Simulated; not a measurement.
# Sn6RuLu2, r2SCAN: a self-consistent calculation at fixed positions

Program: an electronic-structure code (development build), plane waves with its own PAW datasets. The cell is a known structure type with other elements put in, at an estimated volume. It was generated, and needn't be a real material.

## Input

Lengths are in Å, energies in eV and positions fractional. Keys for the starting density, mixing and convergence are left out.

```yaml
crystal:
  lattice:
    - [4.31597931, 0.0, 0.0]
    - [2.15799016, -11.17779487, 0.0]
    - [0.0, 0.0, -4.3812058]
  atoms:
    - { symbol: Sn, position: [0.7018, 0.5964, 0.5] }
    - { symbol: Sn, position: [0.2982, 0.4036, 0.5] }
    - { symbol: Sn, position: [0.0709, 0.8582, 0.5] }
    - { symbol: Sn, position: [0.9291, 0.1418, 0.5] }
    - { symbol: Sn, position: [0.4291, 0.1418, 0.0] }
    - { symbol: Sn, position: [0.5709, 0.8582, 0.0] }
    - { symbol: Ru, position: [0.5, 0.0, 0.5] }
    - { symbol: Lu, position: [0.1781, 0.6438, 0.0] }
    - { symbol: Lu, position: [0.8219, 0.3562, 0.0] }
kpoints:
  mp_grid: { grid: [4, 2, 4], shift: [0.5, 0.0, 0.5] }
magnetization:
  spin_polarized: false
scf:
  occupations: { method: fermi_dirac }
  lower_state_search: "off"
hamiltonian:
  pseudopotentials: { kind: paw }
  xc: r2scan
basis:
  ecutwfc: 500
```

## Result

- Free energy: -71613.0877 eV per cell, -7957.0097 eV per atom (its zero depends on the PAW datasets)
- Energy extrapolated to zero smearing: -71613.0233 eV per cell
- Valence electrons: 150
- k-points at the start of the run: 8
- Spin: not polarised

Electrons near each atom are the smooth valence density's integral over a sphere (radii in Å: Sn 1.40, Ru 1.40, Lu 1.40). The spheres may overlap, only waves up to 11 Å⁻¹ are summed, and the values aren't ionic charges.

| Atom | Electrons |
|---|---|
| Sn 1 | 12.32 |
| Sn 2 | 12.32 |
| Sn 3 | 12.35 |
| Sn 4 | 12.35 |
| Sn 5 | 12.35 |
| Sn 6 | 12.35 |
| Ru 7 | 15.47 |
| Lu 8 | 22.83 |
| Lu 9 | 22.83 |

Long-wave Fourier components of the smooth valence density, as its integral over the cell times exp(-iG·r), in electrons:

| h k l | d, Å | Re | Im |
|---|---|---|---|
| 0 1 0 | 11.178 | -2.86 | 0.00 |
| 0 2 0 | 5.589 | 1.92 | 0.00 |
| 0 0 1 | 4.381 | 7.15 | 0.00 |
| 1 0 0 | 4.238 | -0.99 | 0.00 |
| 1 1 0 | 4.238 | -0.98 | 0.00 |
| 0 1 1 | 4.079 | -20.1 | 0.00 |
| 0 1 -1 | 4.079 | -20.1 | 0.00 |
| 1 -1 0 | 3.735 | -33.7 | 0.00 |
| 1 2 0 | 3.735 | -33.7 | 0.00 |
| 0 3 0 | 3.726 | 16.8 | 0.00 |
| 0 2 1 | 3.448 | -26.0 | 0.00 |
| 0 2 -1 | 3.448 | -26.0 | 0.00 |
| 1 3 0 | 3.105 | 0.06 | 0.00 |
| 1 -2 0 | 3.105 | 0.06 | 0.00 |

This state isn't known to be the ground state.
